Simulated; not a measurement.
# SnSe4Cu2Hg, PBE with spin-orbit coupling: a self-consistent calculation at fixed positions

Program: an electronic-structure code (development build), plane waves with its own PAW datasets. The cell matches entry 1531986 of the Crystallography Open Database, at 1.005 times its volume per atom.

## Input

Lengths are in Å, energies in eV and positions fractional. Keys for the starting density, mixing and convergence are left out.

```yaml
crystal:
  lattice:
    - [0.0, 5.838607, 0.0]
    - [5.838607, 0.0, 0.0]
    - [2.919303, 2.919303, -5.718555]
  atoms:
    - { symbol: Sn, position: [0.5, 0.5, 0.0] }
    - { symbol: Se, position: [0.3973, 0.3973, 0.7236] }
    - { symbol: Se, position: [0.6027, 0.1209, 0.2764] }
    - { symbol: Se, position: [0.8791, 0.8791, 0.7236] }
    - { symbol: Se, position: [0.1209, 0.6027, 0.2764] }
    - { symbol: Cu, position: [0.75, 0.25, 0.5], spin: 1, spin_axis: [0.4139, 0.4139, -0.81078] }
    - { symbol: Cu, position: [0.25, 0.75, 0.5], spin: 1, spin_axis: [0.4139, 0.4139, -0.81078] }
    - { symbol: Hg, position: [0.0, 0.0, 0.0] }
kpoints:
  mp_grid: { grid: [4, 4, 3], shift: [0.5, 0.5, 0.5] }
magnetization:
  noncollinear: true
  spin_orbit: true
scf:
  occupations: { method: fermi_dirac, width: 0.0811 }
hamiltonian:
  pseudopotentials: { kind: paw_fr }
  xc: pbe
basis:
  ecutwfc: 420
```

## Result

- Free energy: -55010.5518 eV per cell, -6876.3190 eV per atom (its zero depends on the PAW datasets)
- Energy extrapolated to zero smearing: -55010.5494 eV per cell
- Valence electrons: 136
- k-points at the start of the run: 26
- Spin: spinor wavefunctions, with every site's spin moment under 0.01 μB

Electrons near each atom are the smooth valence density's integral over a sphere (radii in Å: Sn 1.40, Se 1.40, Cu 1.40, Hg 1.40). The spheres may overlap, only waves up to 11 Å⁻¹ are summed, and the values aren't ionic charges.

| Atom | Electrons |
|---|---|
| Sn 1 | 12.37 |
| Se 2 | 15.14 |
| Se 3 | 15.14 |
| Se 4 | 15.14 |
| Se 5 | 15.14 |
| Cu 6 | 18.60 |
| Cu 7 | 18.60 |
| Hg 8 | 18.62 |

Long-wave Fourier components of the smooth valence density, as its integral over the cell times exp(-iG·r), in electrons:

| h k l | d, Å | Re | Im |
|---|---|---|---|
| 0 0 1 | 5.719 | -15.4 | 0.00 |
| 0 1 0 | 5.200 | 3.55 | 0.00 |
| 1 0 0 | 5.200 | 3.55 | 0.00 |
| 0 1 1 | 5.200 | 3.55 | 0.00 |
| 1 0 1 | 5.200 | 3.55 | 0.00 |
| 1 -1 0 | 4.128 | -7.18 | 0.00 |
| 1 1 1 | 4.128 | -7.18 | 0.00 |
| 1 1 0 | 3.347 | 52.8 | 45.7 |
| 1 -1 1 | 3.347 | 52.8 | 45.7 |
| 1 -1 -1 | 3.347 | 52.8 | -45.7 |
| 1 1 2 | 3.347 | 52.8 | -45.7 |
| 0 1 -1 | 3.192 | 6.87 | 0.00 |
| 1 0 -1 | 3.192 | 6.87 | 0.00 |
| 0 1 2 | 3.192 | 6.87 | 0.00 |

This state isn't known to be the ground state.
